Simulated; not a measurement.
# MgN2Be2, PBE: a self-consistent calculation at fixed positions

Program: an electronic-structure code (development build), plane waves with its own PAW datasets. The cell is disordered. It was generated, and needn't be a real material.

## Input

Lengths are in Å, energies in eV and positions fractional. Keys for the starting density, mixing and convergence are left out.

```yaml
crystal:
  lattice:
    - [3.550483, -0.499345, -0.24457]
    - [0.091676, 3.479378, 0.414094]
    - [0.603241, 0.378539, 3.333848]
  atoms:
    - { symbol: Mg, position: [0.856754, 0.924294, 0.695284] }
    - { symbol: "N", position: [0.661163, 0.461186, 0.421637] }
    - { symbol: "N", position: [0.213867, 0.53059, 0.526859] }
    - { symbol: Be, position: [0.038513, 0.361982, 0.073121] }
    - { symbol: Be, position: [0.454026, 0.039156, 0.204282] }
kpoints:
  mp_grid: { grid: [5, 5, 6], shift: [0.5, 0.5, 0.5] }
magnetization:
  spin_polarized: false
scf:
  occupations: { method: fermi_dirac }
  lower_state_search: "off"
hamiltonian:
  pseudopotentials: { kind: paw }
  xc: pbe
basis:
  ecutwfc: 420
```

## Result

- Free energy: -2873.0933 eV per cell, -574.6187 eV per atom (its zero depends on the PAW datasets)
- Energy extrapolated to zero smearing: -2873.0766 eV per cell
- Valence electrons: 24
- k-points at the start of the run: 75
- Spin: not polarised

Electrons near each atom are the smooth valence density's integral over a sphere (radii in Å: Mg 1.40, N 1.02, Be 1.31). The spheres may overlap, only waves up to 11 Å⁻¹ are summed, and the values aren't ionic charges.

| Atom | Electrons |
|---|---|
| Mg 1 | 9.80 |
| N 2 | 4.90 |
| N 3 | 4.92 |
| Be 4 | 2.85 |
| Be 5 | 2.43 |

Long-wave Fourier components of the smooth valence density, as the integral over the cell of the density times exp(-iG·r), in electrons:

| h k l | d, Å | Re | Im |
|---|---|---|---|
| 1 0 0 | 3.540 | 3.78 | 5.11 |
| 0 1 0 | 3.374 | -0.08 | 2.38 |
| 0 0 1 | 3.291 | -8.28 | 4.84 |
| 0 1 1 | 2.710 | -0.05 | 4.87 |
| 1 -1 0 | 2.643 | 5.30 | 2.75 |
| 1 0 1 | 2.576 | -3.88 | 3.51 |
| 1 1 0 | 2.282 | 2.59 | 6.66 |
| 1 0 -1 | 2.273 | 2.58 | -5.56 |
| 1 -1 -1 | 2.167 | 2.30 | -5.59 |
| 1 1 1 | 2.137 | -8.55 | -2.47 |
| 0 1 -1 | 2.112 | 5.23 | -6.51 |
| 1 -1 1 | 1.968 | -4.78 | 3.65 |
| 2 0 0 | 1.770 | -3.66 | 2.72 |
| 1 1 -1 | 1.691 | 4.33 | -2.57 |

This state isn't known to be the ground state.
